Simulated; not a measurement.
# Sr2ZnN2, a composed functional: a self-consistent calculation at fixed positions

Program: an electronic-structure code (development build), plane waves with its own PAW datasets. The cell matches entry 1005019 of the Crystallography Open Database, at 0.964 times its volume per atom.

## Input

Lengths are in Å, energies in eV and positions fractional. Keys for the starting density, mixing and convergence are left out.

```yaml
crystal:
  lattice:
    - [-1.90466722, 1.90466722, 6.38790462]
    - [1.90466722, -1.90466722, 6.38790462]
    - [1.90466722, 1.90466722, -6.38790462]
  atoms:
    - { symbol: Sr, position: [0.3409, 0.3409, 0.0] }
    - { symbol: Sr, position: [0.6591, 0.6591, 0.0] }
    - { symbol: Zn, position: [0.0, 0.0, 0.0] }
    - { symbol: "N", position: [0.1449, 0.1449, 0.0] }
    - { symbol: "N", position: [0.8551, 0.8551, 0.0] }
kpoints:
  mp_grid: { grid: [5, 5, 7], shift: [0.0, 0.0, 0.0] }
magnetization:
  spin_polarized: false
scf:
  occupations: { method: fermi_dirac, width: 0.0971 }
  lower_state_search: "off"
hamiltonian:
  pseudopotentials: { kind: paw }
  xc: { exchange: r2scan, correlation: pbesol }
basis:
  ecutwfc: 500
```

## Result

- Free energy: -11229.9960 eV per cell, -2245.9992 eV per atom (its zero depends on the PAW datasets)
- Energy extrapolated to zero smearing: -11229.9959 eV per cell
- Valence electrons: 42
- k-points at the start of the run: 54
- Spin: not polarised

Electrons near each atom are the smooth valence density's integral over a sphere (radii in Å: Sr 1.40, Zn 1.40, N 1.02). The spheres may overlap, only waves up to 11 Å⁻¹ are summed, and the values aren't ionic charges.

| Atom | Electrons |
|---|---|
| Sr 1 | 8.12 |
| Sr 2 | 8.12 |
| Zn 3 | 11.95 |
| N 4 | 4.83 |
| N 5 | 4.83 |

Long-wave Fourier components of the smooth valence density, as its integral over the cell times exp(-iG·r), in electrons:

| h k l | d, Å | Re | Im |
|---|---|---|---|
| 1 1 -1 | 6.388 | 1.69 | 0.00 |
| 0 1 0 | 3.651 | 8.15 | 0.00 |
| 0 1 -1 | 3.651 | 8.15 | 0.00 |
| 1 0 0 | 3.651 | 8.15 | 0.00 |
| 1 0 -1 | 3.651 | 8.15 | 0.00 |
| 2 2 -2 | 3.194 | -4.81 | 0.00 |
| 1 2 -2 | 2.839 | 10.6 | 0.00 |
| 1 2 -1 | 2.839 | 10.6 | 0.00 |
| 2 1 -2 | 2.839 | 10.6 | 0.00 |
| 2 1 -1 | 2.839 | 10.6 | 0.00 |
| 0 0 1 | 2.694 | 22.3 | 0.00 |
| 1 -1 0 | 2.694 | 22.3 | 0.00 |
| 0 2 -1 | 2.482 | 3.00 | 0.00 |
| 1 1 0 | 2.482 | 3.00 | 0.00 |

This state isn't known to be the ground state.
